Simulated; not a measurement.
# Sb2Cu4S8Cd2, a composed functional: a self-consistent calculation at fixed positions

Program: an electronic-structure code (development build), plane waves with its own PAW datasets. The cell is a known structure type with other elements put in, at an estimated volume. It was generated, and needn't be a real material.

## Input

Lengths are in Å, energies in eV and positions fractional. Keys for the starting density, mixing and convergence are left out.

```yaml
crystal:
  lattice:
    - [7.71397, 0.0, 0.0]
    - [0.0, 6.577175, 0.0]
    - [0.0, 0.0, 6.343726]
  atoms:
    - { symbol: Sb, position: [0.0, 0.6667, 0.375] }
    - { symbol: Sb, position: [0.5, 0.3333, 0.875] }
    - { symbol: Cu, position: [0.25, 0.1667, 0.375] }
    - { symbol: Cu, position: [0.25, 0.8333, 0.875] }
    - { symbol: Cu, position: [0.75, 0.1667, 0.375] }
    - { symbol: Cu, position: [0.75, 0.8333, 0.875] }
    - { symbol: S, position: [0.0, 0.6667, 0.0] }
    - { symbol: S, position: [0.5, 0.3333, 0.5] }
    - { symbol: S, position: [0.25, 0.1667, 0.0] }
    - { symbol: S, position: [0.25, 0.8333, 0.5] }
    - { symbol: S, position: [0.75, 0.1667, 0.0] }
    - { symbol: S, position: [0.75, 0.8333, 0.5] }
    - { symbol: S, position: [0.0, 0.3333, 0.5] }
    - { symbol: S, position: [0.5, 0.6667, 0.0] }
    - { symbol: Cd, position: [0.0, 0.3333, 0.875] }
    - { symbol: Cd, position: [0.5, 0.6667, 0.375] }
kpoints:
  mp_grid: { grid: [3, 3, 3], shift: [0.5, 0.5, 0.5] }
magnetization:
  spin_polarized: false
scf:
  occupations: { method: fermi_dirac }
  lower_state_search: "off"
hamiltonian:
  pseudopotentials: { kind: paw }
  xc: { exchange: { rpbe: 0.21, rpw86: 0.79 }, correlation: pbe }
basis:
  ecutwfc: 420
```

## Result

- Free energy: -63546.9269 eV per cell, -3971.6829 eV per atom (its zero depends on the PAW datasets)
- Energy extrapolated to zero smearing: -63546.8233 eV per cell
- Valence electrons: 194
- k-points at the start of the run: 8
- Spin: not polarised

Electrons near each atom are the smooth valence density's integral over a sphere (radii in Å: Sb 1.40, Cu 1.40, S 1.32, Cd 1.40). The spheres may overlap, only waves up to 11 Å⁻¹ are summed, and the values aren't ionic charges.

| Atom | Electrons |
|---|---|
| Sb 1 | 13.36 |
| Sb 2 | 13.36 |
| Cu 3 | 18.62 |
| Cu 4 | 18.62 |
| Cu 5 | 18.62 |
| Cu 6 | 18.62 |
| S 7 | 5.57 |
| S 8 | 5.57 |
| S 9 | 5.56 |
| S 10 | 5.56 |
| S 11 | 5.56 |
| S 12 | 5.56 |
| S 13 | 5.57 |
| S 14 | 5.57 |
| Cd 15 | 19.11 |
| Cd 16 | 19.11 |

Long-wave Fourier components of the smooth valence density, as its integral over the cell times exp(-iG·r), in electrons:

| h k l | d, Å | Re | Im |
|---|---|---|---|
| 0 1 0 | 6.577 | 4.56 | 0.00 |
| 1 1 0 | 5.005 | 0.00 | -8.83 |
| 1 -1 0 | 5.005 | 0.00 | 8.83 |
| 1 0 1 | 4.900 | 7.22 | 7.20 |
| 1 0 -1 | 4.900 | 7.22 | -7.20 |
| 0 1 1 | 4.566 | -6.82 | 6.86 |
| 0 1 -1 | 4.566 | 6.82 | 6.86 |
| 1 1 1 | 3.929 | -3.54 | -3.52 |
| 1 1 -1 | 3.929 | -3.54 | 3.52 |
| 1 -1 1 | 3.929 | -3.54 | -3.52 |
| 1 -1 -1 | 3.929 | -3.54 | 3.52 |
| 2 0 0 | 3.857 | -12.3 | 0.00 |
| 2 1 0 | 3.327 | -66.7 | 0.00 |
| 2 -1 0 | 3.327 | -66.7 | 0.00 |

This state isn't known to be the ground state.
